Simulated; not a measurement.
# Eu8P16Mn16, a composed functional: a self-consistent calculation at fixed positions

Program: an electronic-structure code (development build), plane waves with its own PAW datasets. The cell is a slab in vacuum. It was generated, and needn't be a real material.

## Input

Lengths are in Å, energies in eV and positions fractional. Keys for the starting density, mixing and convergence are left out.

```yaml
crystal:
  lattice:
    - [6.645435, 0.0, 0.0]
    - [0.199764, 4.224572, 0.0]
    - [0.0, 0.0, 44.47202599]
  atoms:
    - { symbol: Eu, position: [0.97687, 0.230644, 0.22026547] }
    - { symbol: Eu, position: [0.919295, 0.711685, 0.29783097] }
    - { symbol: Eu, position: [0.857919, 0.255853, 0.38472726] }
    - { symbol: Eu, position: [0.818406, 0.785004, 0.45878102] }
    - { symbol: Eu, position: [0.718993, 0.303574, 0.53854522] }
    - { symbol: Eu, position: [0.644126, 0.780309, 0.61966396] }
    - { symbol: Eu, position: [0.610219, 0.30457, 0.69646831] }
    - { symbol: Eu, position: [0.513593, 0.773935, 0.77904843] }
    - { symbol: P, position: [0.196173, 0.765342, 0.24585338] }
    - { symbol: P, position: [0.167825, 0.271335, 0.32366436] }
    - { symbol: P, position: [0.109291, 0.763512, 0.40544447] }
    - { symbol: P, position: [0.97829, 0.305008, 0.4796404] }
    - { symbol: P, position: [0.978612, 0.730759, 0.56981178] }
    - { symbol: P, position: [0.938676, 0.342572, 0.65071418] }
    - { symbol: P, position: [0.844037, 0.797139, 0.73129605] }
    - { symbol: P, position: [0.801007, 0.309845, 0.80886861] }
    - { symbol: P, position: [0.70753, 0.78023, 0.19113139] }
    - { symbol: P, position: [0.739085, 0.216513, 0.27071104] }
    - { symbol: P, position: [0.598334, 0.744677, 0.35682233] }
    - { symbol: P, position: [0.524557, 0.247777, 0.42782705] }
    - { symbol: P, position: [0.486571, 0.852818, 0.51226945] }
    - { symbol: P, position: [0.44674, 0.32016, 0.59483633] }
    - { symbol: P, position: [0.368628, 0.891205, 0.67246717] }
    - { symbol: P, position: [0.268604, 0.293603, 0.75787646] }
    - { symbol: Mn, position: [0.546686, 0.744247, 0.24305953] }
    - { symbol: Mn, position: [0.488042, 0.224848, 0.32071775] }
    - { symbol: Mn, position: [0.467511, 0.829338, 0.4040343] }
    - { symbol: Mn, position: [0.381411, 0.280237, 0.4879416] }
    - { symbol: Mn, position: [0.308004, 0.801706, 0.56624176] }
    - { symbol: Mn, position: [0.256432, 0.246822, 0.64917597] }
    - { symbol: Mn, position: [0.197133, 0.801895, 0.72977815] }
    - { symbol: Mn, position: [0.105886, 0.267416, 0.8076739] }
    - { symbol: Mn, position: [0.377782, 0.715746, 0.19417778] }
    - { symbol: Mn, position: [0.322651, 0.289759, 0.27007615] }
    - { symbol: Mn, position: [0.264367, 0.775804, 0.35478257] }
    - { symbol: Mn, position: [0.198825, 0.286123, 0.4380276] }
    - { symbol: Mn, position: [0.135613, 0.702189, 0.51409728] }
    - { symbol: Mn, position: [0.06847, 0.296348, 0.58646273] }
    - { symbol: Mn, position: [0.01365, 0.735323, 0.67223582] }
    - { symbol: Mn, position: [0.955105, 0.3122, 0.75248214] }
kpoints:
  mp_grid: { grid: [3, 4, 1], shift: [0.0, 0.5, 0.0] }
magnetization:
  spin_polarized: false
scf:
  occupations: { method: fermi_dirac, width: 0.0377 }
  lower_state_search: "off"
hamiltonian:
  pseudopotentials: { kind: paw }
  xc: { exchange: { rpw86: 0.44, slater: 0.56 }, correlation: pbe }
efield:
  axis: 3
  dipole_correction: true
  amplitude: 0.242
basis:
  ecutwfc: 420
```

## Result

- Free energy: -142645.6702 eV per cell, -3566.1418 eV per atom (its zero depends on the PAW datasets)
- Energy extrapolated to zero smearing: -142644.6151 eV per cell
- Valence electrons: 456
- k-points at the start of the run: 6
- Spin: not polarised

Electrons near each atom are the smooth valence density's integral over a sphere (radii in Å: Eu 1.40, P 1.39, Mn 1.40). The spheres may overlap, only waves up to 11 Å⁻¹ are summed, and the values aren't ionic charges.

| Atom | Electrons |
|---|---|
| Eu 1 | 14.77 |
| Eu 2 | 14.80 |
| Eu 3 | 14.73 |
| Eu 4 | 14.88 |
| Eu 5 | 14.72 |
| Eu 6 | 14.76 |
| Eu 7 | 14.73 |
| Eu 8 | 14.71 |
| P 9 | 4.68 |
| P 10 | 4.71 |
| P 11 | 4.56 |
| P 12 | 4.73 |
| P 13 | 4.96 |
| P 14 | 5.07 |
| P 15 | 4.56 |
| P 16 | 4.56 |
| P 17 | 4.36 |
| P 18 | 4.48 |
| P 19 | 4.63 |
| P 20 | 4.82 |
| P 21 | 4.65 |
| P 22 | 4.51 |
| P 23 | 5.06 |
| P 24 | 4.88 |
| Mn 25 | 14.34 |
| Mn 26 | 14.41 |
| Mn 27 | 14.79 |
| Mn 28 | 14.42 |
| Mn 29 | 14.44 |
| Mn 30 | 14.99 |
| Mn 31 | 14.37 |
| Mn 32 | 14.45 |
| Mn 33 | 14.24 |
| Mn 34 | 14.33 |
| Mn 35 | 14.48 |
| Mn 36 | 14.59 |
| Mn 37 | 14.23 |
| Mn 38 | 14.58 |
| Mn 39 | 14.64 |
| Mn 40 | 14.70 |

Long-wave Fourier components of the smooth valence density, as its integral over the cell times exp(-iG·r), in electrons:

| h k l | d, Å | Re | Im |
|---|---|---|---|
| 0 0 1 | 44.472 | -204 | -0.71 |
| 0 0 2 | 22.236 | -85.9 | -1.23 |
| 0 0 3 | 14.824 | 12.5 | 1.45 |
| 0 0 4 | 11.118 | 58.8 | 3.20 |
| 0 0 5 | 8.894 | 27.3 | -4.90 |
| 0 0 6 | 7.412 | -22.0 | -1.95 |
| 1 0 0 | 6.638 | 2.05 | -46.2 |
| 1 0 1 | 6.565 | 0.86 | 51.5 |
| 1 0 -1 | 6.565 | -0.95 | -9.18 |
| 1 0 2 | 6.361 | -0.53 | 1.37 |
| 1 0 -2 | 6.361 | 1.41 | 9.53 |
| 0 0 7 | 6.353 | -26.6 | 8.63 |
| 1 0 3 | 6.058 | -3.09 | -8.03 |
| 1 0 -3 | 6.058 | -7.86 | 13.4 |

This state isn't known to be the ground state.
